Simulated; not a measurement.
# Ga2CdS4, r2SCAN: a self-consistent calculation at fixed positions

Program: an electronic-structure code (development build), plane waves with its own PAW datasets. The cell is strained, with displaced atoms. It was generated, and needn't be a real material.

## Input

Lengths are in Å, energies in eV and positions fractional. Keys for the starting density, mixing and convergence are left out.

```yaml
crystal:
  lattice:
    - [0.122243, 5.554305, 0.007133]
    - [5.505917, 0.122243, -0.031368]
    - [2.842416, 2.831831, -4.98648]
  atoms:
    - { symbol: Ga, position: [0.53902, 0.51607, 0.963192] }
    - { symbol: Ga, position: [0.786869, 0.250429, 0.479844] }
    - { symbol: Cd, position: [0.954694, 0.019816, 0.031127] }
    - { symbol: S, position: [0.379854, 0.402073, 0.725309] }
    - { symbol: S, position: [0.565506, 0.125611, 0.26541] }
    - { symbol: S, position: [0.889791, 0.886152, 0.721638] }
    - { symbol: S, position: [0.127098, 0.648071, 0.280162] }
kpoints:
  mp_grid: { grid: [4, 4, 4], shift: [0.0, 0.0, 0.5] }
magnetization:
  spin_polarized: false
scf:
  occupations: { method: methfessel_paxton, width: 0.0359 }
  lower_state_search: "off"
hamiltonian:
  pseudopotentials: { kind: paw }
  xc: r2scan
basis:
  ecutwfc: 500
```

## Result

- Free energy: -19476.4373 eV per cell, -2782.3482 eV per atom (its zero depends on the PAW datasets)
- Energy extrapolated to zero smearing: -19476.4373 eV per cell
- Valence electrons: 70
- k-points at the start of the run: 32
- Spin: not polarised

Electrons near each atom are the smooth valence density's integral over a sphere (radii in Å: Ga 1.40, Cd 1.40, S 1.32). The spheres may overlap, only waves up to 11 Å⁻¹ are summed, and the values aren't ionic charges.

| Atom | Electrons |
|---|---|
| Ga 1 | 12.18 |
| Ga 2 | 12.14 |
| Cd 3 | 18.98 |
| S 4 | 5.33 |
| S 5 | 5.51 |
| S 6 | 5.49 |
| S 7 | 5.31 |

Long-wave Fourier components of the smooth valence density, as the integral over the cell of the density times exp(-iG·r), in electrons:

| h k l | d, Å | Re | Im |
|---|---|---|---|
| 0 0 1 | 4.974 | 13.6 | -2.17 |
| 1 0 0 | 4.853 | 7.21 | 16.3 |
| 1 0 1 | 4.841 | 3.25 | -7.66 |
| 0 1 1 | 4.838 | 4.04 | 2.82 |
| 0 1 0 | 4.791 | 5.91 | -11.1 |
| 1 1 1 | 3.997 | 15.2 | -0.76 |
| 1 -1 0 | 3.824 | 14.4 | 5.54 |
| 1 1 2 | 3.125 | 31.7 | -12.9 |
| 1 1 0 | 3.106 | 31.6 | 7.98 |
| 1 -1 -1 | 3.046 | 29.7 | -9.12 |
| 1 -1 1 | 3.017 | 29.4 | 13.1 |
| 0 1 2 | 2.855 | 4.88 | -18.5 |
| 1 0 -1 | 2.850 | 1.04 | 1.49 |
| 1 0 2 | 2.843 | 5.24 | 6.20 |

This state isn't known to be the ground state.
